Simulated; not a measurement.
# Br8Ta2, PBE: a self-consistent calculation at fixed positions

Program: an electronic-structure code (development build), plane waves with its own PAW datasets. The cell is a slab in vacuum. It was generated, and needn't be a real material.

## Input

Lengths are in Å, energies in eV and positions fractional. Keys for the starting density, mixing and convergence are left out.

```yaml
crystal:
  lattice:
    - [12.600733, 0.0, 0.0]
    - [-0.610642, -7.012209, 0.0]
    - [0.0, 0.0, 11.20735]
  atoms:
    - { symbol: Br, position: [0.913407, 0.163874, 0.043575] }
    - { symbol: Br, position: [0.591618, 0.629855, 0.218317] }
    - { symbol: Br, position: [0.098102, 0.568731, 0.219769] }
    - { symbol: Br, position: [0.421674, 0.199133, 0.1071] }
    - { symbol: Br, position: [0.845483, 0.655879, 0.069984] }
    - { symbol: Br, position: [0.138775, 0.106639, 0.205332] }
    - { symbol: Br, position: [0.627586, 0.090467, 0.194902] }
    - { symbol: Br, position: [0.311164, 0.670789, 0.049374] }
    - { symbol: Ta, position: [0.984119, 0.870665, 0.156854] }
    - { symbol: Ta, position: [0.477497, 0.891622, 0.122435] }
kpoints:
  mp_grid: { grid: [2, 3, 1], shift: [0.5, 0.0, 0.0] }
magnetization:
  spin_polarized: false
scf:
  occupations: { method: fermi_dirac }
  lower_state_search: "off"
hamiltonian:
  pseudopotentials: { kind: paw }
  xc: pbe
basis:
  ecutwfc: 420
```

## Result

- Free energy: -42133.0092 eV per cell, -4213.3009 eV per atom (its zero depends on the PAW datasets)
- Energy extrapolated to zero smearing: -42132.8699 eV per cell
- Valence electrons: 82
- k-points at the start of the run: 3
- Spin: not polarised

Electrons near each atom are the smooth valence density's integral over a sphere (radii in Å: Br 1.40, Ta 1.40). The spheres may overlap, only waves up to 11 Å⁻¹ are summed, and the values aren't ionic charges.

| Atom | Electrons |
|---|---|
| Br 1 | 6.01 |
| Br 2 | 6.02 |
| Br 3 | 5.98 |
| Br 4 | 6.17 |
| Br 5 | 6.09 |
| Br 6 | 6.06 |
| Br 7 | 6.17 |
| Br 8 | 6.01 |
| Ta 9 | 10.81 |
| Ta 10 | 10.99 |

Long-wave Fourier components of the smooth valence density, as its integral over the cell times exp(-iG·r), in electrons:

| h k l | d, Å | Re | Im |
|---|---|---|---|
| 1 0 0 | 12.553 | 0.69 | -1.45 |
| 0 0 1 | 11.207 | 45.6 | -54.7 |
| 1 0 1 | 8.360 | -1.71 | -0.42 |
| 1 0 -1 | 8.360 | 0.87 | -0.36 |
| 0 1 0 | 7.012 | 15.1 | 14.3 |
| 1 -1 0 | 6.361 | -1.75 | 0.44 |
| 2 0 0 | 6.277 | 23.3 | 2.06 |
| 0 1 1 | 5.944 | 19.6 | -2.94 |
| 0 1 -1 | 5.944 | -0.18 | 19.4 |
| 1 1 0 | 5.907 | -2.51 | 1.70 |
| 0 0 2 | 5.604 | -8.76 | -45.5 |
| 1 -1 1 | 5.532 | -5.19 | 0.53 |
| 1 -1 -1 | 5.532 | -0.84 | 1.85 |
| 2 0 1 | 5.476 | 2.98 | -4.27 |

This state isn't known to be the ground state.
